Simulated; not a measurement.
# S6Mg2Co, PBE with on-site exact exchange: a self-consistent calculation at fixed positions

Program: an electronic-structure code (development build), plane waves with its own PAW datasets. The cell is a known structure type with other elements put in, at an estimated volume. It was generated, and needn't be a real material.

## Input

Lengths are in Å, energies in eV and positions fractional. Keys for the starting density, mixing and convergence are left out.

```yaml
crystal:
  lattice:
    - [0.0, 3.49574911, 3.49574911]
    - [3.49574911, 0.0, 3.49574911]
    - [3.49574911, 3.49574911, 0.0]
  atoms:
    - { symbol: S, position: [0.748, 0.252, 0.252] }
    - { symbol: S, position: [0.252, 0.748, 0.252] }
    - { symbol: S, position: [0.252, 0.748, 0.748] }
    - { symbol: S, position: [0.748, 0.252, 0.748] }
    - { symbol: S, position: [0.252, 0.252, 0.748] }
    - { symbol: S, position: [0.748, 0.748, 0.252] }
    - { symbol: Mg, position: [0.25, 0.25, 0.25] }
    - { symbol: Mg, position: [0.75, 0.75, 0.75] }
    - { symbol: Co, position: [0.0, 0.0, 0.0] }
kpoints:
  mp_grid: { grid: [5, 5, 5], shift: [0.0, 0.0, 0.0] }
magnetization:
  spin_polarized: true
scf:
  occupations: { method: fermi_dirac, width: 0.139 }
hamiltonian:
  pseudopotentials: { kind: paw }
  xc: pbe
  hubbard:
    projectors: all-electron-ortho-atomic
    sites: [{ species: Co, l: d, exx: { coeff: 0.21 } }]
basis:
  ecutwfc: 420
```

## Result

- Free energy: -14349.6666 eV per cell, -1594.4074 eV per atom (its zero depends on the PAW datasets)
- Energy extrapolated to zero smearing: -14349.5282 eV per cell
- Valence electrons: 73
- k-points at the start of the run: 10
- Spin: collinear, with every site's spin moment under 0.01 μB

Electrons near each atom are the smooth valence density's integral over a sphere (radii in Å: S 1.32, Mg 1.40, Co 1.39). The spheres may overlap, only waves up to 11 Å⁻¹ are summed, and the values aren't ionic charges.

| Atom | Electrons |
|---|---|
| S 1 | 6.80 |
| S 2 | 6.80 |
| S 3 | 6.80 |
| S 4 | 6.80 |
| S 5 | 6.80 |
| S 6 | 6.80 |
| Mg 7 | 9.99 |
| Mg 8 | 9.99 |
| Co 9 | 22.12 |

Eigenvalues of the Hubbard occupation matrices (spin up; spin down):

- Co 9 3d: 0.70 0.70 0.92 0.92 0.92; 0.70 0.70 0.92 0.92 0.92

Long-wave Fourier components of the smooth valence density, as its integral over the cell times exp(-iG·r), in electrons:

| h k l | d, Å | Re | Im |
|---|---|---|---|
| 0 0 1 | 4.037 | 14.0 | 0.00 |
| 0 1 0 | 4.037 | 14.0 | 0.00 |
| 1 0 0 | 4.037 | 14.0 | 0.00 |
| 1 1 1 | 4.037 | 14.0 | 0.00 |
| 0 1 1 | 3.496 | 4.87 | 0.00 |
| 1 0 1 | 3.496 | 4.87 | 0.00 |
| 1 1 0 | 3.496 | 4.87 | 0.00 |
| 1 -1 0 | 2.472 | 20.6 | 0.00 |
| 0 1 -1 | 2.472 | 20.6 | 0.00 |
| 1 0 -1 | 2.472 | 20.6 | 0.00 |
| 1 1 2 | 2.472 | 20.6 | 0.00 |
| 1 2 1 | 2.472 | 20.6 | 0.00 |
| 2 1 1 | 2.472 | 20.6 | 0.00 |
| 0 2 1 | 2.108 | 10.3 | 0.00 |

This state isn't known to be the ground state.
